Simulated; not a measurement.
# BiC, PBE: a self-consistent calculation at fixed positions

Program: an electronic-structure code (development build), plane waves with its own PAW datasets. The cell is a known structure type with other elements put in, then strained and with its atoms displaced. It was generated, and needn't be a real material.

## Input

Lengths are in Å, energies in eV and positions fractional. Keys for the starting density, mixing and convergence are left out.

```yaml
crystal:
  lattice:
    - [4.093286, -0.001589, 0.006666]
    - [-0.001589, 4.05034, -0.007524]
    - [0.006666, -0.007524, 4.078886]
  atoms:
    - { symbol: Bi, position: [0.965504, 0.981243, 0.992208] }
    - { symbol: C, position: [0.460201, 0.519117, 0.51415] }
kpoints:
  mp_grid: { grid: [5, 5, 5], shift: [0.0, 0.5, 0.0] }
magnetization:
  spin_polarized: false
scf:
  occupations: { method: gaussian, width: 0.1061 }
  lower_state_search: "off"
hamiltonian:
  pseudopotentials: { kind: paw }
  xc: pbe
basis:
  ecutwfc: 420
```

## Result

- Free energy: -12640.4937 eV per cell, -6320.2469 eV per atom (its zero depends on the PAW datasets)
- Energy extrapolated to zero smearing: -12640.4861 eV per cell
- Valence electrons: 19
- k-points at the start of the run: 63
- Spin: not polarised

Electrons near each atom are the smooth valence density's integral over a sphere (radii in Å: Bi 1.40, C 1.06). The spheres may overlap, only waves up to 11 Å⁻¹ are summed, and the values aren't ionic charges.

| Atom | Electrons |
|---|---|
| Bi 1 | 12.47 |
| C 2 | 2.91 |

Long-wave Fourier components of the smooth valence density, as its integral over the cell times exp(-iG·r), in electrons:

| h k l | d, Å | Re | Im |
|---|---|---|---|
| 1 0 0 | 4.093 | 7.10 | 1.46 |
| 0 0 1 | 4.079 | 7.23 | 0.76 |
| 0 1 0 | 4.050 | 7.14 | 1.54 |
| 1 0 1 | 2.894 | 9.22 | 2.29 |
| 1 0 -1 | 2.885 | 9.26 | 1.91 |
| 1 -1 0 | 2.880 | 9.30 | 1.46 |
| 0 1 -1 | 2.879 | 9.45 | 0.45 |
| 1 1 0 | 2.878 | 9.03 | 2.71 |
| 0 1 1 | 2.869 | 9.27 | 0.82 |
| 1 -1 1 | 2.358 | 4.40 | 0.47 |
| 1 1 -1 | 2.352 | 4.19 | 1.33 |
| 1 1 1 | 2.351 | 3.98 | 2.08 |
| 1 -1 -1 | 2.347 | 4.52 | -0.29 |
| 2 0 0 | 2.047 | 5.14 | 2.45 |

This state isn't known to be the ground state.
